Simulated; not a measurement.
# TiSi2, PBE: a self-consistent calculation at fixed positions

Program: an electronic-structure code (development build), plane waves with its own PAW datasets. The cell is strained, with displaced atoms. It was generated, and needn't be a real material.

## Input

Lengths are in Å, energies in eV and positions fractional. Keys for the starting density, mixing and convergence are left out.

```yaml
crystal:
  lattice:
    - [-2.198789, 2.386567, 0.020516]
    - [2.167397, 0.009884, 4.430512]
    - [2.190345, 2.378743, -0.00599]
  atoms:
    - { symbol: Ti, position: [0.02457, 0.99222, 0.028106] }
    - { symbol: Si, position: [0.349254, 0.643142, 0.671566] }
    - { symbol: Si, position: [0.677186, 0.364684, 0.311866] }
kpoints:
  mp_grid: { grid: [6, 4, 6], shift: [0.0, 0.0, 0.0] }
magnetization:
  spin_polarized: false
scf:
  occupations: { method: gaussian, width: 0.0288 }
  lower_state_search: "off"
hamiltonian:
  pseudopotentials: { kind: paw }
  xc: pbe
basis:
  ecutwfc: 420
```

## Result

- Free energy: -3772.1467 eV per cell, -1257.3822 eV per atom (its zero depends on the PAW datasets)
- Energy extrapolated to zero smearing: -3772.1463 eV per cell
- Valence electrons: 20
- k-points at the start of the run: 76
- Spin: not polarised

Electrons near each atom are the smooth valence density's integral over a sphere (radii in Å: Ti 1.40, Si 1.40). The spheres may overlap, only waves up to 11 Å⁻¹ are summed, and the values aren't ionic charges.

| Atom | Electrons |
|---|---|
| Ti 1 | 10.91 |
| Si 2 | 3.45 |
| Si 3 | 3.42 |

Long-wave Fourier components of the smooth valence density, as its integral over the cell times exp(-iG·r), in electrons:

| h k l | d, Å | Re | Im |
|---|---|---|---|
| 0 1 0 | 4.444 | 6.44 | 0.54 |
| 1 0 0 | 3.052 | 6.15 | -1.04 |
| 0 0 1 | 3.034 | 6.31 | -1.36 |
| 1 -1 0 | 3.026 | 6.51 | -1.45 |
| 0 1 1 | 3.025 | 6.37 | -0.98 |
| 1 0 1 | 2.383 | 6.32 | -1.91 |
| 0 2 0 | 2.222 | 5.29 | 0.53 |
| 1 1 0 | 2.199 | 5.69 | -0.60 |
| 1 -1 -1 | 2.194 | 5.65 | -0.19 |
| 0 1 -1 | 2.186 | 5.51 | 1.15 |
| 0 2 1 | 2.176 | 5.57 | -0.41 |
| 1 -2 0 | 2.170 | 5.38 | -1.32 |
| 1 1 1 | 2.105 | 4.73 | -1.39 |
| 1 -1 1 | 2.095 | 4.51 | -1.87 |

This state isn't known to be the ground state.
